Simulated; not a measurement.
# P8Os2, a composed functional: a self-consistent calculation at fixed positions

Program: an electronic-structure code (development build), plane waves with its own PAW datasets. The cell is a known structure type with other elements put in, at an estimated volume. It was generated, and needn't be a real material.

## Input

Lengths are in Å, energies in eV and positions fractional. Keys for the starting density, mixing and convergence are left out.

```yaml
crystal:
  lattice:
    - [5.09207954, 0.0, 0.0]
    - [0.0, 5.0336753, 0.0]
    - [-1.12175227, 0.0, 7.36510322]
  atoms:
    - { symbol: P, position: [0.7481, 0.2928, 0.7461] }
    - { symbol: P, position: [0.2519, 0.7928, 0.7539] }
    - { symbol: P, position: [0.2519, 0.7072, 0.2539] }
    - { symbol: P, position: [0.7481, 0.2072, 0.2461] }
    - { symbol: P, position: [0.6036, 0.8904, 0.4013] }
    - { symbol: P, position: [0.3964, 0.3904, 0.0987] }
    - { symbol: P, position: [0.3964, 0.1096, 0.5987] }
    - { symbol: P, position: [0.6036, 0.6096, 0.9013] }
    - { symbol: Os, position: [0.0, 0.0, 0.0] }
    - { symbol: Os, position: [0.0, 0.5, 0.5] }
kpoints:
  mp_grid: { grid: [4, 4, 3], shift: [0.5, 0.0, 0.5] }
magnetization:
  spin_polarized: false
scf:
  occupations: { method: fermi_dirac }
  lower_state_search: "off"
hamiltonian:
  pseudopotentials: { kind: paw }
  xc: { exchange: pbe, correlation: pbe }
basis:
  ecutwfc: 420
```

## Result

- Free energy: -28814.2446 eV per cell, -2881.4245 eV per atom (its zero depends on the PAW datasets)
- Energy extrapolated to zero smearing: -28814.2391 eV per cell
- Valence electrons: 72
- k-points at the start of the run: 18
- Spin: not polarised

Electrons near each atom are the smooth valence density's integral over a sphere (radii in Å: P 1.39, Os 1.40). The spheres may overlap, only waves up to 11 Å⁻¹ are summed, and the values aren't ionic charges.

| Atom | Electrons |
|---|---|
| P 1 | 4.82 |
| P 2 | 4.82 |
| P 3 | 4.82 |
| P 4 | 4.82 |
| P 5 | 4.85 |
| P 6 | 4.85 |
| P 7 | 4.85 |
| P 8 | 4.85 |
| Os 9 | 14.52 |
| Os 10 | 14.52 |

Long-wave Fourier components of the smooth valence density, as its integral over the cell times exp(-iG·r), in electrons:

| h k l | d, Å | Re | Im |
|---|---|---|---|
| 1 0 0 | 5.034 | 15.0 | 0.00 |
| 0 1 1 | 4.156 | 16.5 | 0.00 |
| 0 1 -1 | 4.156 | 16.5 | 0.00 |
| 0 0 2 | 3.683 | 14.9 | 0.00 |
| 1 1 0 | 3.559 | 5.56 | 0.00 |
| 1 -1 0 | 3.559 | -5.56 | 0.00 |
| 1 1 -1 | 3.348 | 19.7 | 0.00 |
| 1 -1 -1 | 3.348 | 19.7 | 0.00 |
| 1 0 -2 | 3.212 | 21.5 | 0.00 |
| 1 1 1 | 3.079 | 26.1 | 0.00 |
| 1 -1 1 | 3.079 | 26.1 | 0.00 |
| 0 1 2 | 2.972 | -4.30 | 0.00 |
| 0 1 -2 | 2.972 | 4.30 | 0.00 |
| 1 0 2 | 2.779 | 12.2 | 0.00 |

This state isn't known to be the ground state.
